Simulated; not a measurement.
# Na2Cr2Se4, PBE: a self-consistent calculation at fixed positions

Program: an electronic-structure code (development build), plane waves with its own PAW datasets. The cell is disordered. It was generated, and needn't be a real material.

## Input

Lengths are in Å, energies in eV and positions fractional. Keys for the starting density, mixing and convergence are left out.

```yaml
crystal:
  lattice:
    - [5.099299, 0.508437, 0.506994]
    - [-1.446642, 5.332311, -1.626226]
    - [-0.531818, -0.519522, 6.276578]
  atoms:
    - { symbol: Na, position: [0.793903, 0.306583, 0.473767] }
    - { symbol: Na, position: [0.325457, 0.458536, 0.781869] }
    - { symbol: Cr, position: [0.439448, 0.63019, 0.386561] }
    - { symbol: Cr, position: [0.07228, 0.872109, 0.676754] }
    - { symbol: Se, position: [0.409039, 0.933024, 0.145044] }
    - { symbol: Se, position: [0.614137, 0.047302, 0.783408] }
    - { symbol: Se, position: [0.903274, 0.598068, 0.073457] }
    - { symbol: Se, position: [0.109869, 0.224559, 0.09377] }
kpoints:
  mp_grid: { grid: [4, 4, 3], shift: [0.5, 0.0, 0.5] }
magnetization:
  spin_polarized: false
scf:
  occupations: { method: fermi_dirac, width: 0.0646 }
  lower_state_search: "off"
hamiltonian:
  pseudopotentials: { kind: paw }
  xc: pbe
basis:
  ecutwfc: 420
```

## Result

- Free energy: -31600.3534 eV per cell, -3950.0442 eV per atom (its zero depends on the PAW datasets)
- Energy extrapolated to zero smearing: -31600.2584 eV per cell
- Valence electrons: 110
- k-points at the start of the run: 24
- Spin: not polarised

Electrons near each atom are the smooth valence density's integral over a sphere (radii in Å: Na 1.40, Cr 1.40, Se 1.40). The spheres may overlap, only waves up to 11 Å⁻¹ are summed, and the values aren't ionic charges.

| Atom | Electrons |
|---|---|
| Na 1 | 8.34 |
| Na 2 | 8.35 |
| Cr 3 | 12.85 |
| Cr 4 | 12.83 |
| Se 5 | 14.91 |
| Se 6 | 14.91 |
| Se 7 | 14.82 |
| Se 8 | 15.01 |

Long-wave Fourier components of the smooth valence density, as the integral over the cell of the density times exp(-iG·r), in electrons:

| h k l | d, Å | Re | Im |
|---|---|---|---|
| 0 0 1 | 5.944 | 15.1 | -2.04 |
| 0 1 0 | 5.322 | 6.57 | 4.02 |
| 1 0 0 | 5.051 | -1.86 | -8.35 |
| 0 1 -1 | 4.873 | 2.68 | -17.3 |
| 1 -1 0 | 4.081 | -14.2 | 4.45 |
| 1 0 -1 | 3.969 | 15.0 | -6.49 |
| 1 -1 1 | 3.757 | 1.12 | -3.40 |
| 1 0 1 | 3.740 | 3.92 | -4.92 |
| 0 1 1 | 3.428 | 7.68 | 6.15 |
| 1 1 0 | 3.353 | -4.48 | -7.84 |
| 1 1 -1 | 3.302 | -0.66 | -15.3 |
| 0 1 -2 | 3.078 | -20.2 | 8.95 |
| 1 -1 -1 | 3.074 | -4.06 | -6.15 |
| 0 0 2 | 2.972 | -6.03 | -18.1 |

This state isn't known to be the ground state. Spin polarisation was switched off, and a magnetic state may lie much lower.
